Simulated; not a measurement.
# Os4Hf4, a composed functional +U: a self-consistent calculation at fixed positions

Program: an electronic-structure code (development build), plane waves with its own PAW datasets. The cell is strained, with displaced atoms. It was generated, and needn't be a real material.

## Input

Lengths are in Å, energies in eV and positions fractional. Keys for the starting density, mixing and convergence are left out.

```yaml
crystal:
  lattice:
    - [6.3763, -0.256553, 0.256007]
    - [-0.256553, 6.460117, -0.118709]
    - [0.128004, -0.059355, 3.304083]
  atoms:
    - { symbol: Os, position: [0.236503, 0.281383, 0.510958], spin: 2.0 }
    - { symbol: Os, position: [0.261987, 0.786944, 0.481944], spin: -2.0 }
    - { symbol: Os, position: [0.768983, 0.241789, 0.442231], spin: 2.0 }
    - { symbol: Os, position: [0.780321, 0.753662, 0.47317], spin: -2.0 }
    - { symbol: Hf, position: [0.034301, 0.00214, 0.028074] }
    - { symbol: Hf, position: [0.007702, 0.514875, 0.997906] }
    - { symbol: Hf, position: [0.523849, 0.002894, 0.045637] }
    - { symbol: Hf, position: [0.507398, 0.507232, 0.031999] }
kpoints:
  mp_grid: { grid: [3, 3, 6], shift: [0.0, 0.5, 0.5] }
magnetization:
  spin_polarized: true
scf:
  occupations: { method: methfessel_paxton, width: 0.0588 }
hamiltonian:
  pseudopotentials: { kind: paw }
  xc: { exchange: { rpw86: 0.11, slater: 0.89 }, correlation: lyp }
  hubbard:
    projectors: all-electron-ortho-atomic
    sites: [{ species: Os, l: d, u_eff: 0.57 }]
basis:
  ecutwfc: 420
```

## Result

- Free energy: -105956.8726 eV per cell, -13244.6091 eV per atom (its zero depends on the PAW datasets)
- Energy extrapolated to zero smearing: -105956.8726 eV per cell
- Valence electrons: 168
- k-points at the start of the run: 27
- Spin: collinear, with every site's spin moment under 0.01 μB

Electrons near each atom are the smooth valence density's integral over a sphere (radii in Å: Os 1.40, Hf 1.40). The spheres may overlap, only waves up to 11 Å⁻¹ are summed, and the values aren't ionic charges.

| Atom | Electrons |
|---|---|
| Os 1 | 15.04 |
| Os 2 | 15.11 |
| Os 3 | 15.01 |
| Os 4 | 15.02 |
| Hf 5 | 24.50 |
| Hf 6 | 24.41 |
| Hf 7 | 24.39 |
| Hf 8 | 24.20 |

Long-wave Fourier components of the smooth valence density, as its integral over the cell times exp(-iG·r), in electrons:

| h k l | d, Å | Re | Im |
|---|---|---|---|
| 0 1 0 | 6.442 | 1.67 | 2.40 |
| 1 0 0 | 6.347 | 4.20 | -1.81 |
| 1 -1 0 | 4.708 | -0.59 | -0.92 |
| 1 1 0 | 4.355 | -0.38 | -0.77 |
| 0 0 1 | 3.295 | 33.4 | -17.7 |
| 0 2 0 | 3.221 | 35.3 | 1.41 |
| 2 0 0 | 3.174 | 32.2 | -10.6 |
| 1 0 1 | 3.021 | 2.47 | 4.67 |
| 0 1 -1 | 2.972 | -1.39 | 6.76 |
| 1 -2 0 | 2.967 | -11.3 | -1.03 |
| 2 -1 0 | 2.939 | 0.98 | -10.5 |
| 0 1 1 | 2.897 | -1.47 | -3.74 |
| 1 0 -1 | 2.837 | -6.37 | -5.25 |
| 1 -1 1 | 2.807 | -0.35 | -1.58 |

This state isn't known to be the ground state.
